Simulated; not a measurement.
# W2O8Cd2, PBE +U: a self-consistent calculation at fixed positions

Program: an electronic-structure code (development build), plane waves with its own PAW datasets. The cell is disordered. It was generated, and needn't be a real material.

## Input

Lengths are in Å, energies in eV and positions fractional. Keys for the starting density, mixing and convergence are left out.

```yaml
crystal:
  lattice:
    - [5.211466, 0.610607, -0.285931]
    - [-0.572198, 5.8664, 0.387963]
    - [0.402829, -0.02755, 5.28216]
  atoms:
    - { symbol: W, position: [0.000566, 0.181196, 0.765824] }
    - { symbol: W, position: [0.751285, 0.601829, 0.451027] }
    - { symbol: O, position: [0.463096, 0.884171, 0.67212] }
    - { symbol: O, position: [0.197942, 0.810325, 0.939625] }
    - { symbol: O, position: [0.221009, 0.96651, 0.419114] }
    - { symbol: O, position: [0.853829, 0.761927, 0.87304] }
    - { symbol: O, position: [0.186133, 0.695585, 0.617205] }
    - { symbol: O, position: [0.25396, 0.483624, 0.372957] }
    - { symbol: O, position: [0.046395, 0.543533, 0.074913] }
    - { symbol: O, position: [0.185438, 0.22437, 0.199118] }
    - { symbol: Cd, position: [0.559228, 0.997216, 0.103956] }
    - { symbol: Cd, position: [0.487906, 0.483397, 0.962311] }
kpoints:
  mp_grid: { grid: [4, 3, 4], shift: [0.5, 0.5, 0.5] }
magnetization:
  spin_polarized: false
scf:
  occupations: { method: fermi_dirac, width: 0.0849 }
  lower_state_search: "off"
hamiltonian:
  pseudopotentials: { kind: paw }
  xc: pbe
  hubbard:
    projectors: all-electron-ortho-atomic
    sites: [{ species: W, l: d, u_eff: 1.05 }]
basis:
  ecutwfc: 420
```

## Result

- Free energy: -41779.2503 eV per cell, -3481.6042 eV per atom (its zero depends on the PAW datasets)
- Energy extrapolated to zero smearing: -41779.1123 eV per cell
- Valence electrons: 116
- k-points at the start of the run: 24
- Spin: not polarised

Electrons near each atom are the smooth valence density's integral over a sphere (radii in Å: W 1.40, O 0.95, Cd 1.40). The spheres may overlap, only waves up to 11 Å⁻¹ are summed, and the values aren't ionic charges.

| Atom | Electrons |
|---|---|
| W 1 | 11.64 |
| W 2 | 11.72 |
| O 3 | 5.35 |
| O 4 | 5.40 |
| O 5 | 5.33 |
| O 6 | 5.38 |
| O 7 | 5.34 |
| O 8 | 5.33 |
| O 9 | 5.35 |
| O 10 | 5.38 |
| Cd 11 | 18.64 |
| Cd 12 | 18.65 |

Eigenvalues of the Hubbard occupation matrices (for one spin):

- W 1 5d: 0.28 0.37 0.41 0.53 0.61
- W 2 5d: 0.27 0.34 0.49 0.54 0.59

Long-wave Fourier components of the smooth valence density, as its integral over the cell times exp(-iG·r), in electrons:

| h k l | d, Å | Re | Im |
|---|---|---|---|
| 0 1 0 | 5.898 | -4.08 | 10.9 |
| 0 0 1 | 5.289 | 21.4 | 1.33 |
| 1 0 0 | 5.253 | -12.3 | -8.24 |
| 0 1 1 | 4.045 | -3.04 | -7.06 |
| 1 1 0 | 3.952 | -5.82 | -4.87 |
| 1 -1 0 | 3.894 | 1.82 | 3.69 |
| 0 1 -1 | 3.838 | 6.07 | -3.94 |
| 1 0 1 | 3.765 | -18.4 | 11.3 |
| 1 0 -1 | 3.691 | -15.0 | -7.11 |
| 1 1 1 | 3.245 | 9.24 | 34.5 |
| 1 -1 -1 | 3.167 | 3.27 | 1.08 |
| 1 -1 1 | 3.106 | -0.96 | 11.5 |
| 1 1 -1 | 3.092 | -3.90 | -4.86 |
| 0 2 0 | 2.949 | 21.2 | -4.62 |

This state isn't known to be the ground state.
